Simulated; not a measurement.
# NiClSb, r2SCAN: a self-consistent calculation at fixed positions

Program: an electronic-structure code (development build), plane waves with its own PAW datasets. The cell is a known structure type with other elements put in, then strained and with its atoms displaced. It was generated, and needn't be a real material.

## Input

Lengths are in Å, energies in eV and positions fractional. Keys for the starting density, mixing and convergence are left out.

```yaml
crystal:
  lattice:
    - [-0.035679, 3.245454, 3.258327]
    - [3.084739, 0.072793, 3.149854]
    - [3.053043, 3.105286, 0.10449]
  atoms:
    - { symbol: Ni, position: [0.039925, 0.983693, 0.972754] }
    - { symbol: Cl, position: [0.249955, 0.269898, 0.231965] }
    - { symbol: Sb, position: [0.746361, 0.77, 0.760037] }
kpoints:
  mp_grid: { grid: [5, 5, 5], shift: [0.5, 0.5, 0.0] }
magnetization:
  spin_polarized: false
scf:
  occupations: { method: fermi_dirac }
  lower_state_search: "off"
hamiltonian:
  pseudopotentials: { kind: paw }
  xc: r2scan
basis:
  ecutwfc: 500
```

## Result

- Free energy: -13427.2415 eV per cell, -4475.7472 eV per atom (its zero depends on the PAW datasets)
- Energy extrapolated to zero smearing: -13427.2121 eV per cell
- Valence electrons: 40
- k-points at the start of the run: 63
- Spin: not polarised

Electrons near each atom are the smooth valence density's integral over a sphere (radii in Å: Ni 1.38, Cl 1.28, Sb 1.40). The spheres may overlap, only waves up to 11 Å⁻¹ are summed, and the values aren't ionic charges.

| Atom | Electrons |
|---|---|
| Ni 1 | 17.44 |
| Cl 2 | 6.21 |
| Sb 3 | 13.02 |

Long-wave Fourier components of the smooth valence density, as its integral over the cell times exp(-iG·r), in electrons:

| h k l | d, Å | Re | Im |
|---|---|---|---|
| 1 0 0 | 3.716 | 14.2 | 2.22 |
| 1 1 1 | 3.660 | 13.2 | -5.38 |
| 0 1 0 | 3.551 | 15.3 | 7.20 |
| 0 0 1 | 3.503 | 15.5 | 8.20 |
| 1 1 0 | 3.146 | 0.97 | -0.65 |
| 1 0 1 | 3.133 | 1.05 | -1.15 |
| 0 1 1 | 3.086 | 0.77 | 5.46 |
| 2 1 1 | 2.299 | 20.2 | -3.63 |
| 1 -1 0 | 2.223 | 19.2 | -2.72 |
| 1 0 -1 | 2.204 | 18.7 | -4.28 |
| 1 2 1 | 2.203 | 19.4 | -0.72 |
| 1 1 2 | 2.175 | 19.1 | 0.89 |
| 0 1 -1 | 2.149 | 19.2 | -1.58 |
| 2 0 1 | 1.935 | 9.41 | -7.71 |

This state isn't known to be the ground state.
